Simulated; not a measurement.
# LuS2Yb, PBE: a self-consistent calculation at fixed positions

Program: an electronic-structure code (development build), plane waves with its own PAW datasets. The cell is a known structure type with other elements put in, then strained and with its atoms displaced. It was generated, and needn't be a real material.

## Input

Lengths are in Å, energies in eV and positions fractional. Keys for the starting density, mixing and convergence are left out.

```yaml
crystal:
  lattice:
    - [1.828936, 3.193541, -0.075079]
    - [-1.844488, 3.20252, 0.048497]
    - [-0.230533, -2.161294, 7.214401]
  atoms:
    - { symbol: Lu, position: [0.528757, 0.550163, 0.532394] }
    - { symbol: S, position: [0.244344, 0.243525, 0.695915] }
    - { symbol: S, position: [0.805402, 0.733694, 0.310797] }
    - { symbol: Yb, position: [0.933807, 0.043629, 0.976514] }
kpoints:
  mp_grid: { grid: [6, 6, 3], shift: [0.5, 0.5, 0.5] }
magnetization:
  spin_polarized: false
scf:
  occupations: { method: fermi_dirac }
  lower_state_search: "off"
hamiltonian:
  pseudopotentials: { kind: paw }
  xc: pbe
basis:
  ecutwfc: 420
```

## Result

- Free energy: -30337.5932 eV per cell, -7584.3983 eV per atom (its zero depends on the PAW datasets)
- Energy extrapolated to zero smearing: -30337.5494 eV per cell
- Valence electrons: 61
- k-points at the start of the run: 54
- Spin: not polarised

Electrons near each atom are the smooth valence density's integral over a sphere (radii in Å: Lu 1.40, S 1.32, Yb 1.40). The spheres may overlap, only waves up to 11 Å⁻¹ are summed, and the values aren't ionic charges.

| Atom | Electrons |
|---|---|
| Lu 1 | 23.33 |
| S 2 | 5.73 |
| S 3 | 5.44 |
| Yb 4 | 22.04 |

Long-wave Fourier components of the smooth valence density, as its integral over the cell times exp(-iG·r), in electrons:

| h k l | d, Å | Re | Im |
|---|---|---|---|
| 0 0 1 | 7.193 | -4.45 | 7.94 |
| 0 0 2 | 3.597 | 29.5 | -1.92 |
| 0 1 0 | 3.179 | -0.76 | 0.92 |
| 1 1 -1 | 3.167 | 1.12 | 4.95 |
| 1 0 0 | 3.113 | -0.87 | 9.81 |
| 1 0 -1 | 3.097 | 28.2 | 5.64 |
| 1 1 0 | 3.059 | 26.3 | -5.50 |
| 0 1 -1 | 3.014 | 27.2 | -9.16 |
| 0 1 1 | 2.812 | 34.6 | -9.97 |
| 1 1 -2 | 2.761 | 35.6 | -4.03 |
| 1 0 1 | 2.665 | 31.2 | 1.55 |
| 1 0 -2 | 2.636 | 1.74 | -1.95 |
| 1 1 1 | 2.559 | 4.29 | 14.0 |
| 0 1 -2 | 2.502 | -0.43 | -8.94 |

This state isn't known to be the ground state.
